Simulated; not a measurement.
# Zr3Ta, PBE: a self-consistent calculation at fixed positions

Program: an electronic-structure code (development build), plane waves with its own PAW datasets. The cell is a known structure type with other elements put in, at an estimated volume. It was generated, and needn't be a real material.

## Input

Lengths are in Å, energies in eV and positions fractional. Keys for the starting density, mixing and convergence are left out.

```yaml
crystal:
  lattice:
    - [4.144576, 0.0, 0.0]
    - [0.0, 4.144576, 0.0]
    - [0.0, 0.0, 4.144576]
  atoms:
    - { symbol: Zr, position: [0.0, 0.5, 0.5] }
    - { symbol: Zr, position: [0.5, 0.0, 0.5] }
    - { symbol: Zr, position: [0.5, 0.5, 0.0] }
    - { symbol: Ta, position: [0.0, 0.0, 0.0] }
kpoints:
  mp_grid: { grid: [4, 4, 4], shift: [0.0, 0.0, 0.0] }
magnetization:
  spin_polarized: false
scf:
  occupations: { method: fermi_dirac }
  lower_state_search: "off"
hamiltonian:
  pseudopotentials: { kind: paw }
  xc: pbe
basis:
  ecutwfc: 420
```

## Result

- Free energy: -22481.8575 eV per cell, -5620.4644 eV per atom (its zero depends on the PAW datasets)
- Energy extrapolated to zero smearing: -22481.8064 eV per cell
- Valence electrons: 49
- k-points at the start of the run: 10
- Spin: not polarised

Electrons near each atom are the smooth valence density's integral over a sphere (radii in Å: Zr 1.40, Ta 1.40). The spheres may overlap, only waves up to 11 Å⁻¹ are summed, and the values aren't ionic charges.

| Atom | Electrons |
|---|---|
| Zr 1 | 10.53 |
| Zr 2 | 10.53 |
| Zr 3 | 10.53 |
| Ta 4 | 11.49 |

Long-wave Fourier components of the smooth valence density, as its integral over the cell times exp(-iG·r), in electrons:

| h k l | d, Å | Re | Im |
|---|---|---|---|
| 0 0 1 | 4.145 | 0.81 | 0.00 |
| 0 1 0 | 4.145 | 0.81 | 0.00 |
| 1 0 0 | 4.145 | 0.81 | 0.00 |
| 0 1 1 | 2.931 | 0.59 | 0.00 |
| 0 1 -1 | 2.931 | 0.59 | 0.00 |
| 1 0 1 | 2.931 | 0.59 | 0.00 |
| 1 0 -1 | 2.931 | 0.59 | 0.00 |
| 1 1 0 | 2.931 | 0.59 | 0.00 |
| 1 -1 0 | 2.931 | 0.59 | 0.00 |
| 1 1 1 | 2.393 | 17.8 | 0.00 |
| 1 1 -1 | 2.393 | 17.8 | 0.00 |
| 1 -1 1 | 2.393 | 17.8 | 0.00 |
| 1 -1 -1 | 2.393 | 17.8 | 0.00 |
| 0 0 2 | 2.072 | 13.8 | 0.00 |

This state isn't known to be the ground state.
